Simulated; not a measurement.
# Cu3YbB2, r2SCAN +U: a self-consistent calculation at fixed positions

Program: an electronic-structure code (development build), plane waves with its own PAW datasets. The cell is a known structure type with other elements put in, at an estimated volume. It was generated, and needn't be a real material.

## Input

Lengths are in Å, energies in eV and positions fractional. Keys for the starting density, mixing and convergence are left out.

```yaml
crystal:
  lattice:
    - [5.17925864, 0.0, 0.0]
    - [-2.58962882, 4.48537318, 0.0]
    - [0.0, 0.0, 3.13768538]
  atoms:
    - { symbol: Cu, position: [0.5, 0.0, 0.5], spin: 1.0 }
    - { symbol: Cu, position: [0.5, 0.5, 0.5], spin: 1.0 }
    - { symbol: Cu, position: [0.0, 0.5, 0.5], spin: 1.0 }
    - { symbol: Yb, position: [0.0, 0.0, 0.0], spin: 1.0 }
    - { symbol: B, position: [0.3333, 0.6667, 0.0], spin: 0.0 }
    - { symbol: B, position: [0.6666, 0.3333, 0.0], spin: 0.0 }
kpoints:
  mp_grid: { grid: [4, 4, 6], shift: [0.0, 0.0, 0.0] }
magnetization:
  spin_polarized: true
scf:
  occupations: { method: fermi_dirac, width: 0.0123 }
hamiltonian:
  pseudopotentials: { kind: paw }
  xc: r2scan
  hubbard:
    projectors: all-electron-ortho-atomic
    sites: [{ species: Yb, l: f, u_eff: 2.94 }]
basis:
  ecutwfc: 500
```

## Result

- Free energy: -34011.7431 eV per cell, -5668.6239 eV per atom (its zero depends on the PAW datasets)
- Energy extrapolated to zero smearing: -34011.7425 eV per cell
- Valence electrons: 87
- k-points at the start of the run: 28
- Spin: collinear
- Total spin moment of the cell: about 0.1 μB

Electrons near each atom are the smooth valence density's integral over a sphere (radii in Å: Cu 1.40, Yb 1.40, B 1.15). The spheres may overlap, only waves up to 11 Å⁻¹ are summed, and the values aren't ionic charges. The spin moments are the program's own, from other spheres that don't overlap.

| Atom | Electrons | Spin moment, μB |
|---|---|---|
| Cu 1 | 19.12 | 0.01 |
| Cu 2 | 19.12 | 0.01 |
| Cu 3 | 19.12 | 0.01 |
| Yb 4 | 22.30 | 0.04 |
| B 5 | 2.71 | 0.01 |
| B 6 | 2.71 | 0.01 |

Eigenvalues of the Hubbard occupation matrices (spin up; spin down):

- Yb 4 4f: 0.98 0.98 0.98 0.99 0.99 0.99 0.99; 0.95 0.98 0.98 0.99 0.99 0.99 0.99

Long-wave Fourier components of the smooth valence density, as its integral over the cell times exp(-iG·r), in electrons:

| h k l | d, Å | Re | Im |
|---|---|---|---|
| 0 1 0 | 4.485 | 1.01 | 0.00 |
| 1 0 0 | 4.485 | 1.00 | 0.00 |
| 1 -1 0 | 4.485 | 1.00 | 0.00 |
| 0 0 1 | 3.138 | -24.7 | 0.00 |
| 1 -2 0 | 2.590 | 3.40 | 0.00 |
| 1 1 0 | 2.590 | 3.40 | 0.00 |
| 2 -1 0 | 2.590 | 3.40 | 0.00 |
| 0 1 1 | 2.571 | 27.4 | 0.00 |
| 0 1 -1 | 2.571 | 27.4 | 0.00 |
| 1 0 1 | 2.571 | 27.4 | 0.00 |
| 1 0 -1 | 2.571 | 27.4 | 0.00 |
| 1 -1 1 | 2.571 | 27.4 | 0.00 |
| 1 -1 -1 | 2.571 | 27.4 | 0.00 |
| 0 2 0 | 2.243 | 49.6 | 0.00 |

This state isn't known to be the ground state.
